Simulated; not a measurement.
# Cs2N10Cr4, a composed functional: a self-consistent calculation at fixed positions

Program: an electronic-structure code (development build), plane waves with its own PAW datasets. The cell is disordered. It was generated, and needn't be a real material.

## Input

Lengths are in Å, energies in eV and positions fractional. Keys for the starting density, mixing and convergence are left out.

```yaml
crystal:
  lattice:
    - [5.856275, 0.890292, 2.01572]
    - [1.346425, 8.289305, 0.221176]
    - [-4.984755, -0.045959, 4.854709]
  atoms:
    - { symbol: Cs, position: [0.352964, 0.972297, 0.405401] }
    - { symbol: Cs, position: [0.069803, 0.340973, 0.890496] }
    - { symbol: "N", position: [0.884133, 0.224299, 0.42045] }
    - { symbol: "N", position: [0.859218, 0.429465, 0.285442] }
    - { symbol: Cr, position: [0.077067, 0.767611, 0.927572] }
    - { symbol: Cr, position: [0.497214, 0.532436, 0.451924] }
    - { symbol: Cr, position: [0.649134, 0.15431, 0.896027] }
    - { symbol: Cr, position: [0.505356, 0.529955, 0.918938] }
    - { symbol: "N", position: [0.65396, 0.990776, 0.159895] }
    - { symbol: "N", position: [0.776711, 0.695698, 0.989185] }
    - { symbol: "N", position: [0.66642, 0.716745, 0.213512] }
    - { symbol: "N", position: [0.398762, 0.886159, 0.951023] }
    - { symbol: "N", position: [0.22453, 0.353769, 0.378075] }
    - { symbol: "N", position: [0.172017, 0.535548, 0.562668] }
    - { symbol: "N", position: [0.943957, 0.812256, 0.398852] }
    - { symbol: "N", position: [0.242978, 0.772275, 0.67984] }
kpoints:
  mp_grid: { grid: [4, 3, 3], shift: [0.5, 0.0, 0.5] }
magnetization:
  spin_polarized: false
scf:
  occupations: { method: fermi_dirac, width: 0.0172 }
  lower_state_search: "off"
hamiltonian:
  pseudopotentials: { kind: paw }
  xc: { exchange: { rpbe: 0.68, b88: 0.32 }, correlation: pbe }
basis:
  ecutwfc: 420
```

## Result

- Free energy: -28708.8167 eV per cell, -1794.3010 eV per atom (its zero depends on the PAW datasets)
- Energy extrapolated to zero smearing: -28708.7946 eV per cell
- Valence electrons: 124
- k-points at the start of the run: 18
- Spin: not polarised

Electrons near each atom are the smooth valence density's integral over a sphere (radii in Å: Cs 1.40, N 1.02, Cr 1.40). The spheres may overlap, only waves up to 11 Å⁻¹ are summed, and the values aren't ionic charges.

| Atom | Electrons |
|---|---|
| Cs 1 | 6.71 |
| Cs 2 | 6.71 |
| N 3 | 4.22 |
| N 4 | 4.25 |
| Cr 5 | 12.70 |
| Cr 6 | 12.56 |
| Cr 7 | 12.63 |
| Cr 8 | 12.81 |
| N 9 | 4.26 |
| N 10 | 4.34 |
| N 11 | 4.27 |
| N 12 | 4.29 |
| N 13 | 4.31 |
| N 14 | 4.29 |
| N 15 | 4.21 |
| N 16 | 4.35 |

Long-wave Fourier components of the smooth valence density, as its integral over the cell times exp(-iG·r), in electrons:

| h k l | d, Å | Re | Im |
|---|---|---|---|
| 0 1 0 | 8.012 | -16.2 | 14.3 |
| 0 0 1 | 6.222 | 14.0 | 2.64 |
| 1 0 -1 | 5.399 | -12.2 | 13.4 |
| 1 0 0 | 5.367 | -12.9 | 1.04 |
| 1 1 0 | 5.194 | 16.9 | 6.61 |
| 1 1 -1 | 5.123 | 10.7 | -5.53 |
| 0 1 1 | 5.001 | 7.27 | 4.92 |
| 0 1 -1 | 4.831 | 9.30 | 7.97 |
| 1 -1 -1 | 4.027 | -12.1 | 2.59 |
| 0 2 0 | 4.006 | 0.59 | -2.05 |
| 1 -1 0 | 3.968 | -3.14 | 1.93 |
| 1 2 0 | 3.764 | -15.8 | 15.3 |
| 1 2 -1 | 3.700 | 14.0 | 7.60 |
| 0 2 1 | 3.424 | -6.33 | -13.3 |

This state isn't known to be the ground state.
